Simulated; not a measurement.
# ZnY, r2SCAN: a self-consistent calculation at fixed positions

Program: an electronic-structure code (development build), plane waves with its own PAW datasets. The cell matches entry 1541128 of the Crystallography Open Database, at 0.985 times its volume per atom.

## Input

Lengths are in Å, energies in eV and positions fractional. Keys for the starting density, mixing and convergence are left out.

```yaml
crystal:
  lattice:
    - [3.55141523, 0.0, 0.0]
    - [0.0, 3.55141523, 0.0]
    - [0.0, 0.0, 3.55141523]
  atoms:
    - { symbol: Zn, position: [0.5, 0.5, 0.5] }
    - { symbol: "Y", position: [0.0, 0.0, 0.0] }
kpoints:
  mp_grid: { grid: [5, 5, 5], shift: [0.0, 0.0, 0.0] }
magnetization:
  spin_polarized: false
scf:
  occupations: { method: fermi_dirac, width: 0.0631 }
  lower_state_search: "off"
hamiltonian:
  pseudopotentials: { kind: paw }
  xc: r2scan
basis:
  ecutwfc: 500
```

## Result

- Free energy: -7186.1606 eV per cell, -3593.0803 eV per atom (its zero depends on the PAW datasets)
- Energy extrapolated to zero smearing: -7186.1406 eV per cell
- Valence electrons: 23
- k-points at the start of the run: 10
- Spin: not polarised

Electrons near each atom are the smooth valence density's integral over a sphere (radii in Å: Zn 1.40, Y 1.40). The spheres may overlap, only waves up to 11 Å⁻¹ are summed, and the values aren't ionic charges.

| Atom | Electrons |
|---|---|
| Zn 1 | 11.30 |
| Y 2 | 8.89 |

Long-wave Fourier components of the smooth valence density, as its integral over the cell times exp(-iG·r), in electrons:

| h k l | d, Å | Re | Im |
|---|---|---|---|
| 0 0 1 | 3.551 | -3.05 | 0.00 |
| 0 1 0 | 3.551 | -3.05 | 0.00 |
| 1 0 0 | 3.551 | -3.05 | 0.00 |
| 0 1 1 | 2.511 | 11.7 | 0.00 |
| 0 1 -1 | 2.511 | 11.7 | 0.00 |
| 1 0 1 | 2.511 | 11.7 | 0.00 |
| 1 0 -1 | 2.511 | 11.7 | 0.00 |
| 1 1 0 | 2.511 | 11.7 | 0.00 |
| 1 -1 0 | 2.511 | 11.7 | 0.00 |
| 1 1 1 | 2.050 | -3.36 | 0.00 |
| 1 1 -1 | 2.050 | -3.36 | 0.00 |
| 1 -1 1 | 2.050 | -3.36 | 0.00 |
| 1 -1 -1 | 2.050 | -3.36 | 0.00 |
| 0 0 2 | 1.776 | 7.93 | 0.00 |

This state isn't known to be the ground state.
